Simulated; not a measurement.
# Ca2Ni2N4, PBE: a self-consistent calculation at fixed positions

Program: an electronic-structure code (development build), plane waves with its own PAW datasets. The cell is a known structure type with other elements put in, at an estimated volume. It was generated, and needn't be a real material.

## Input

Lengths are in Å, energies in eV and positions fractional. Keys for the starting density, mixing and convergence are left out.

```yaml
crystal:
  lattice:
    - [3.89044775, 0.0, 0.0]
    - [0.0, 3.57083119, 0.0]
    - [0.0, 0.0, 7.45386735]
  atoms:
    - { symbol: Ca, position: [0.25, 0.75, 0.849] }
    - { symbol: Ca, position: [0.75, 0.25, 0.151] }
    - { symbol: Ni, position: [0.25, 0.75, 0.414], spin: 2, spin_axis: [0.0, 0.0, 1.0] }
    - { symbol: Ni, position: [0.75, 0.25, 0.586], spin: -2, spin_axis: [0.0, 0.0, 1.0] }
    - { symbol: "N", position: [0.25, 0.25, 0.5255] }
    - { symbol: "N", position: [0.75, 0.75, 0.4745] }
    - { symbol: "N", position: [0.25, 0.75, 0.1632] }
    - { symbol: "N", position: [0.75, 0.25, 0.8368] }
kpoints:
  mp_grid: { grid: [5, 5, 3], shift: [0.5, 0.0, 0.5] }
magnetization:
  noncollinear: true
  spin_orbit: false
scf:
  occupations: { method: methfessel_paxton, width: 0.1682 }
hamiltonian:
  pseudopotentials: { kind: paw }
  xc: pbe
basis:
  ecutwfc: 420
```

## Result

- Free energy: -16849.2685 eV per cell, -2106.1586 eV per atom (its zero depends on the PAW datasets)
- Energy extrapolated to zero smearing: -16849.2699 eV per cell
- Valence electrons: 76
- k-points at the start of the run: 75 (the crystal's symmetry wasn't imposed)
- Spin: spinor wavefunctions, with every site's spin moment under 0.01 μB

Electrons near each atom are the smooth valence density's integral over a sphere (radii in Å: Ca 1.40, Ni 1.38, N 1.02). The spheres may overlap, only waves up to 11 Å⁻¹ are summed, and the values aren't ionic charges.

| Atom | Electrons |
|---|---|
| Ca 1 | 8.51 |
| Ca 2 | 8.51 |
| Ni 3 | 18.37 |
| Ni 4 | 18.37 |
| N 5 | 4.73 |
| N 6 | 4.73 |
| N 7 | 4.71 |
| N 8 | 4.71 |

Long-wave Fourier components of the smooth valence density, as its integral over the cell times exp(-iG·r), in electrons:

| h k l | d, Å | Re | Im |
|---|---|---|---|
| 0 0 1 | 7.454 | -23.2 | 0.00 |
| 0 0 2 | 3.727 | 13.3 | 0.00 |
| 1 0 1 | 3.449 | -9.93 | 0.00 |
| 1 0 -1 | 3.449 | 9.93 | 0.00 |
| 0 1 1 | 3.220 | 12.0 | 0.00 |
| 0 1 -1 | 3.220 | -12.0 | 0.00 |
| 1 0 2 | 2.691 | 24.7 | 0.00 |
| 1 0 -2 | 2.691 | -24.7 | 0.00 |
| 1 1 0 | 2.631 | 35.2 | 0.00 |
| 1 -1 0 | 2.631 | -35.2 | 0.00 |
| 0 1 2 | 2.578 | -27.8 | 0.00 |
| 0 1 -2 | 2.578 | 27.8 | 0.00 |
| 0 0 3 | 2.485 | -18.5 | 0.00 |
| 1 1 1 | 2.481 | -6.92 | 0.00 |

This state isn't known to be the ground state.
